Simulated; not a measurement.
# TbO2, r2SCAN: a self-consistent calculation at fixed positions

Program: an electronic-structure code (development build), plane waves with its own PAW datasets. The cell is a known structure type with other elements put in, at an estimated volume. It was generated, and needn't be a real material.

## Input

Lengths are in Å, energies in eV and positions fractional. Keys for the starting density, mixing and convergence are left out.

```yaml
crystal:
  lattice:
    - [0.0, 2.57270634, 2.57270634]
    - [2.57270634, 0.0, 2.57270634]
    - [2.57270634, 2.57270634, 0.0]
  atoms:
    - { symbol: Tb, position: [0.0, 0.0, 0.0], spin: 6.0 }
    - { symbol: O, position: [0.25, 0.25, 0.25] }
    - { symbol: O, position: [0.75, 0.75, 0.75] }
kpoints:
  mp_grid: { grid: [6, 6, 6], shift: [0.0, 0.0, 0.0] }
magnetization:
  spin_polarized: true
scf:
  occupations: { method: gaussian, width: 0.0618 }
hamiltonian:
  pseudopotentials: { kind: paw }
  xc: r2scan
basis:
  ecutwfc: 500
```

## Result

- Free energy: -11098.9120 eV per cell, -3699.6373 eV per atom (its zero depends on the PAW datasets)
- Energy extrapolated to zero smearing: -11098.9120 eV per cell
- Valence electrons: 31
- k-points at the start of the run: 16
- Spin: collinear
- Total spin moment of the cell: about 7.0 μB

Electrons near each atom are the smooth valence density's integral over a sphere (radii in Å: Tb 1.40, O 0.95). The spheres may overlap, only waves up to 11 Å⁻¹ are summed, and the values aren't ionic charges. The spin moments are the program's own, from other spheres that don't overlap.

| Atom | Electrons | Spin moment, μB |
|---|---|---|
| Tb 1 | 16.98 | 6.42 |
| O 2 | 5.80 | 0.25 |
| O 3 | 5.80 | 0.25 |

Long-wave Fourier components of the smooth valence density, as its integral over the cell times exp(-iG·r), in electrons:

| h k l | d, Å | Re | Im |
|---|---|---|---|
| 0 1 0 | 2.971 | 11.3 | 0.00 |
| 1 0 0 | 2.971 | 11.3 | 0.00 |
| 1 1 1 | 2.971 | 11.3 | 0.00 |
| 0 0 1 | 2.971 | 11.3 | 0.00 |
| 0 1 1 | 2.573 | 1.79 | 0.00 |
| 1 0 1 | 2.573 | 1.79 | 0.00 |
| 1 1 0 | 2.573 | 1.79 | 0.00 |
| 0 1 -1 | 1.819 | 11.8 | 0.00 |
| 1 0 -1 | 1.819 | 11.8 | 0.00 |
| 1 1 2 | 1.819 | 11.8 | 0.00 |
| 1 2 1 | 1.819 | 11.8 | 0.00 |
| 1 -1 0 | 1.819 | 11.8 | 0.00 |
| 2 1 1 | 1.819 | 11.8 | 0.00 |
| 0 2 1 | 1.551 | 4.80 | 0.00 |

This state isn't known to be the ground state. An open f shell has many self-consistent states, and a run often ends in a higher one.
